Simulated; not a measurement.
# SmSn3, a composed functional: a self-consistent calculation at fixed positions

Program: an electronic-structure code (development build), plane waves with its own PAW datasets. The cell is a known structure type with other elements put in, at an estimated volume. It was generated, and needn't be a real material.

## Input

Lengths are in Å, energies in eV and positions fractional. Keys for the starting density, mixing and convergence are left out.

```yaml
crystal:
  lattice:
    - [4.683461, 0.0, 0.0]
    - [0.0, 4.683461, 0.0]
    - [0.0, 0.0, 4.683461]
  atoms:
    - { symbol: Sm, position: [0.0, 0.0, 0.0] }
    - { symbol: Sn, position: [0.0, 0.5, 0.5] }
    - { symbol: Sn, position: [0.5, 0.0, 0.5] }
    - { symbol: Sn, position: [0.5, 0.5, 0.0] }
kpoints:
  mp_grid: { grid: [2, 2, 2], shift: [0, 0, 0] }
magnetization:
  spin_polarized: false
scf:
  occupations: { method: fermi_dirac, width: 0.0348 }
hamiltonian:
  pseudopotentials: { kind: paw }
  xc:
    exchange: pbe
    correlation: pbe
    exx: { coeff: 0.163, omega: 0.299 }
basis:
  ecutwfc: 420
```

## Result

The hybrid ran on the mesh above. Its free energy and density were then corrected to a 4×4×4 mesh, by adding the change that a PBE run showed between the two meshes.

- Free energy: -26322.8777 eV per cell, -6580.7194 eV per atom (its zero depends on the PAW datasets)
- Valence electrons: 58
- Spin: not polarised

Electrons near each atom are the smooth valence density's integral over a sphere (radii in Å: Sm 1.40, Sn 1.40). The spheres may overlap, only waves up to 11 Å⁻¹ are summed, and the values aren't ionic charges.

| Atom | Electrons |
|---|---|
| Sm 1 | 13.79 |
| Sn 2 | 12.23 |
| Sn 3 | 12.23 |
| Sn 4 | 12.23 |

Long-wave Fourier components of the smooth valence density, as its integral over the cell times exp(-iG·r), in electrons:

| h k l | d, Å | Re | Im |
|---|---|---|---|
| 0 0 1 | 4.684 | 1.11 | 0.00 |
| 0 1 0 | 4.684 | 1.11 | 0.00 |
| 1 0 0 | 4.684 | 1.11 | 0.00 |
| 0 1 1 | 3.312 | 0.65 | 0.00 |
| 0 1 -1 | 3.312 | 0.65 | 0.00 |
| 1 0 1 | 3.312 | 0.65 | 0.00 |
| 1 0 -1 | 3.312 | 0.65 | 0.00 |
| 1 1 0 | 3.312 | 0.65 | 0.00 |
| 1 -1 0 | 3.312 | 0.65 | 0.00 |
| 1 1 1 | 2.704 | 30.0 | 0.00 |
| 1 1 -1 | 2.704 | 30.0 | 0.00 |
| 1 -1 1 | 2.704 | 30.0 | 0.00 |
| 1 -1 -1 | 2.704 | 30.0 | 0.00 |
| 0 0 2 | 2.342 | 25.5 | 0.00 |

This state isn't known to be the ground state.
